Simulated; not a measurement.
# GdF4, PBE0: a self-consistent calculation at fixed positions

Program: an electronic-structure code (development build), plane waves with its own PAW datasets. The system is an isolated atom, molecule or cluster in a periodic box.

## Input

Lengths are in Å, energies in eV and positions fractional. Keys for the starting density, mixing and convergence are left out.

```yaml
crystal:
  lattice:
    - [12.695467, 0.0, 0.0]
    - [0.0, 12.695467, 0.0]
    - [0.0, 0.0, 12.695467]
  atoms:
    - { symbol: Gd, position: [0.5, 0.5, 0.5], spin: 7 }
    - { symbol: F, position: [0.68197552, 0.5, 0.5] }
    - { symbol: F, position: [0.5, 0.68197552, 0.5] }
    - { symbol: F, position: [0.31802448, 0.5, 0.5] }
    - { symbol: F, position: [0.5, 0.31802448, 0.5] }
kpoints:
  mp_grid: { grid: [1, 1, 1], shift: [0, 0, 0] }
magnetization:
  spin_polarized: true
scf:
  occupations: { method: gaussian, width: 0.0434 }
hamiltonian:
  pseudopotentials: { kind: paw }
  xc: pbe0
basis:
  ecutwfc: 420
```

## Result

- Free energy: -12565.7901 eV per cell, -2513.1580 eV per atom (its zero depends on the PAW datasets)
- Energy extrapolated to zero smearing: -12565.7901 eV per cell
- Valence electrons: 46
- k-points at the start of the run: 1
- Spin: collinear
- Total spin moment of the cell: about 6.0 μB

Electrons near each atom are the smooth valence density's integral over a sphere (radii in Å: Gd 1.40, F 0.96). The spheres may overlap, only waves up to 11 Å⁻¹ are summed, and the values aren't ionic charges. The spin moments are the program's own, from other spheres that don't overlap.

| Atom | Electrons | Spin moment, μB |
|---|---|---|
| Gd 1 | 15.40 | 6.90 |
| F 2 | 6.59 | -0.27 |
| F 3 | 6.59 | -0.27 |
| F 4 | 6.59 | -0.27 |
| F 5 | 6.59 | -0.27 |

Long-wave Fourier components of the smooth valence density, as its integral over the cell times exp(-iG·r), in electrons:

| h k l | d, Å | Re | Im |
|---|---|---|---|
| 0 0 1 | 12.695 | -45.0 | 0.00 |
| 0 1 0 | 12.695 | -36.5 | 0.00 |
| 1 0 0 | 12.695 | -36.5 | 0.00 |
| 0 1 1 | 8.977 | 35.7 | 0.00 |
| 0 1 -1 | 8.977 | 35.7 | 0.00 |
| 1 0 1 | 8.977 | 35.7 | 0.00 |
| 1 0 -1 | 8.977 | 35.7 | 0.00 |
| 1 1 0 | 8.977 | 27.3 | 0.00 |
| 1 -1 0 | 8.977 | 27.3 | 0.00 |
| 1 1 1 | 7.330 | -26.7 | 0.00 |
| 1 1 -1 | 7.330 | -26.7 | 0.00 |
| 1 -1 1 | 7.330 | -26.7 | 0.00 |
| 1 -1 -1 | 7.330 | -26.7 | 0.00 |
| 0 0 2 | 6.348 | 42.4 | 0.00 |

This state isn't known to be the ground state.
